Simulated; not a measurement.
# La2Co4, PBE: a self-consistent calculation at fixed positions

Program: an electronic-structure code (development build), plane waves with its own PAW datasets. The cell is a known structure type with other elements put in, at an estimated volume. It was generated, and needn't be a real material.

## Input

Lengths are in Å, energies in eV and positions fractional. Keys for the starting density, mixing and convergence are left out.

```yaml
crystal:
  lattice:
    - [0.0, 3.838275, 3.838275]
    - [3.838275, 0.0, 3.838275]
    - [3.838275, 3.838275, 0.0]
  atoms:
    - { symbol: La, position: [0.0, 0.0, 0.0] }
    - { symbol: La, position: [0.25, 0.25, 0.25] }
    - { symbol: Co, position: [0.625, 0.625, 0.625] }
    - { symbol: Co, position: [0.125, 0.625, 0.625] }
    - { symbol: Co, position: [0.625, 0.625, 0.125] }
    - { symbol: Co, position: [0.625, 0.125, 0.625] }
kpoints:
  mp_grid: { grid: [4, 4, 4], shift: [0.0, 0.0, 0.0] }
magnetization:
  spin_polarized: false
scf:
  occupations: { method: fermi_dirac }
  lower_state_search: "off"
hamiltonian:
  pseudopotentials: { kind: paw }
  xc: pbe
basis:
  ecutwfc: 420
```

## Result

- Free energy: -33004.2795 eV per cell, -5500.7133 eV per atom (its zero depends on the PAW datasets)
- Energy extrapolated to zero smearing: -33004.1042 eV per cell
- Valence electrons: 90
- k-points at the start of the run: 8
- Spin: not polarised

Electrons near each atom are the smooth valence density's integral over a sphere (radii in Å: La 1.40, Co 1.39). The spheres may overlap, only waves up to 11 Å⁻¹ are summed, and the values aren't ionic charges.

| Atom | Electrons |
|---|---|
| La 1 | 8.31 |
| La 2 | 8.31 |
| Co 3 | 16.49 |
| Co 4 | 16.49 |
| Co 5 | 16.49 |
| Co 6 | 16.49 |

Long-wave Fourier components of the smooth valence density, as its integral over the cell times exp(-iG·r), in electrons:

| h k l | d, Å | Re | Im |
|---|---|---|---|
| 0 0 1 | 4.432 | -14.1 | 14.1 |
| 0 1 0 | 4.432 | -14.1 | 14.1 |
| 1 0 0 | 4.432 | -14.1 | 14.1 |
| 1 1 1 | 4.432 | -14.1 | -14.1 |
| 1 2 1 | 2.714 | 6.53 | 0.00 |
| 2 1 1 | 2.714 | 6.53 | 0.00 |
| 0 1 -1 | 2.714 | 6.53 | 0.00 |
| 1 0 -1 | 2.714 | 6.53 | 0.00 |
| 1 1 2 | 2.714 | 6.53 | 0.00 |
| 1 -1 0 | 2.714 | 6.53 | 0.00 |
| 0 1 2 | 2.315 | 17.5 | 17.5 |
| 0 2 1 | 2.315 | 17.5 | 17.5 |
| 1 0 2 | 2.315 | 17.5 | 17.5 |
| 1 1 -1 | 2.315 | 17.5 | -17.5 |

This state isn't known to be the ground state.
